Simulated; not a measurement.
# Zn2C6, LDA: a self-consistent calculation at fixed positions

Program: an electronic-structure code (development build), plane waves with its own PAW datasets. The cell is a known structure type with other elements put in, at an estimated volume. It was generated, and needn't be a real material.

## Input

Lengths are in Å, energies in eV and positions fractional. Keys for the starting density, mixing and convergence are left out.

```yaml
crystal:
  lattice:
    - [5.248799, 0.0, 0.0]
    - [-2.6244, 4.545595, 0.0]
    - [0.0, 0.0, 3.02878]
  atoms:
    - { symbol: Zn, position: [0.3333, 0.6667, 0.25] }
    - { symbol: Zn, position: [0.6666, 0.3333, 0.75] }
    - { symbol: C, position: [0.375, 0.292, 0.25] }
    - { symbol: C, position: [0.083, 0.375, 0.75] }
    - { symbol: C, position: [0.708, 0.083, 0.25] }
    - { symbol: C, position: [0.625, 0.708, 0.75] }
    - { symbol: C, position: [0.917, 0.625, 0.25] }
    - { symbol: C, position: [0.292, 0.917, 0.75] }
kpoints:
  mp_grid: { grid: [4, 4, 6], shift: [0.0, 0.0, 0.0] }
magnetization:
  spin_polarized: false
scf:
  occupations: { method: tetrahedron }
  lower_state_search: "off"
hamiltonian:
  pseudopotentials: { kind: paw }
  xc: lda
basis:
  ecutwfc: 420
```

## Result

- Free energy: -7922.6710 eV per cell, -990.3339 eV per atom (its zero depends on the PAW datasets)
- Valence electrons: 48
- k-points at the start of the run: 40
- Spin: not polarised

Electrons near each atom are the smooth valence density's integral over a sphere (radii in Å: Zn 1.40, C 1.06). The spheres may overlap, only waves up to 11 Å⁻¹ are summed, and the values aren't ionic charges.

| Atom | Electrons |
|---|---|
| Zn 1 | 12.73 |
| Zn 2 | 12.73 |
| C 3 | 3.35 |
| C 4 | 3.35 |
| C 5 | 3.35 |
| C 6 | 3.35 |
| C 7 | 3.35 |
| C 8 | 3.35 |

Long-wave Fourier components of the smooth valence density, as its integral over the cell times exp(-iG·r), in electrons:

| h k l | d, Å | Re | Im |
|---|---|---|---|
| 0 1 0 | 4.546 | -10.6 | 0.00 |
| 1 -1 0 | 4.546 | -10.6 | 0.00 |
| 1 0 0 | 4.546 | -10.6 | 0.00 |
| 1 -2 0 | 2.624 | 11.1 | 0.00 |
| 1 1 0 | 2.624 | 11.1 | 0.00 |
| 2 -1 0 | 2.624 | 11.1 | 0.01 |
| 0 1 1 | 2.521 | 10.4 | 0.00 |
| 0 1 -1 | 2.521 | -10.4 | 0.00 |
| 1 -1 1 | 2.521 | 10.4 | 0.00 |
| 1 -1 -1 | 2.521 | -10.4 | 0.00 |
| 1 0 1 | 2.521 | -10.4 | 0.00 |
| 1 0 -1 | 2.521 | 10.4 | 0.00 |
| 0 2 0 | 2.273 | -8.01 | 0.00 |
| 2 -2 0 | 2.273 | -7.99 | 0.00 |

This state isn't known to be the ground state.
